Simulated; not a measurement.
# Fe, PBE: a self-consistent calculation at fixed positions

Program: an electronic-structure code (development build), plane waves with its own PAW datasets. The system is an isolated atom, molecule or cluster in a periodic box.

## Input

Lengths are in Å, energies in eV and positions fractional. Keys for the starting density, mixing and convergence are left out.

```yaml
crystal:
  lattice:
    - [10.946565, 0.0, 0.0]
    - [0.0, 10.22782, 0.0]
    - [0.0, 0.0, 10.803356]
  atoms:
    - { symbol: Fe, position: [0.5, 0.5, 0.5], spin: 4.0 }
kpoints:
  mp_grid: { grid: [1, 1, 1], shift: [0.0, 0.0, 0.0] }
magnetization:
  spin_polarized: true
scf:
  occupations: { method: fermi_dirac }
hamiltonian:
  pseudopotentials: { kind: paw }
  xc: pbe
basis:
  ecutwfc: 420
```

## Result

- Free energy: -4475.6631 eV per cell, -4475.6631 eV per atom (its zero depends on the PAW datasets)
- Energy extrapolated to zero smearing: -4475.5688 eV per cell
- Valence electrons: 16
- k-points at the start of the run: 1
- Spin: collinear
- Total spin moment of the cell: about 4.0 μB

Electrons near each atom are the smooth valence density's integral over a sphere (radii in Å: Fe 1.40). The spheres may overlap, only waves up to 11 Å⁻¹ are summed, and the values aren't ionic charges. The spin moments are the program's own, from other spheres that don't overlap.

| Atom | Electrons | Spin moment, μB |
|---|---|---|
| Fe 1 | 14.72 | 4.00 |

Long-wave Fourier components of the smooth valence density, as its integral over the cell times exp(-iG·r), in electrons:

| h k l | d, Å | Re | Im |
|---|---|---|---|
| 1 0 0 | 10.947 | -15.5 | 0.00 |
| 0 0 1 | 10.803 | -15.4 | 0.00 |
| 0 1 0 | 10.228 | -15.4 | 0.00 |
| 1 0 1 | 7.689 | 15.0 | 0.00 |
| 1 0 -1 | 7.689 | 15.0 | 0.00 |
| 1 1 0 | 7.473 | 14.9 | 0.00 |
| 1 -1 0 | 7.473 | 14.9 | 0.00 |
| 0 1 1 | 7.427 | 14.9 | 0.00 |
| 0 1 -1 | 7.427 | 14.9 | 0.00 |
| 1 1 1 | 6.146 | -14.4 | 0.00 |
| 1 1 -1 | 6.146 | -14.4 | 0.00 |
| 1 -1 1 | 6.146 | -14.4 | 0.00 |
| 1 -1 -1 | 6.146 | -14.4 | 0.00 |
| 2 0 0 | 5.473 | 14.1 | 0.00 |

This state isn't known to be the ground state.
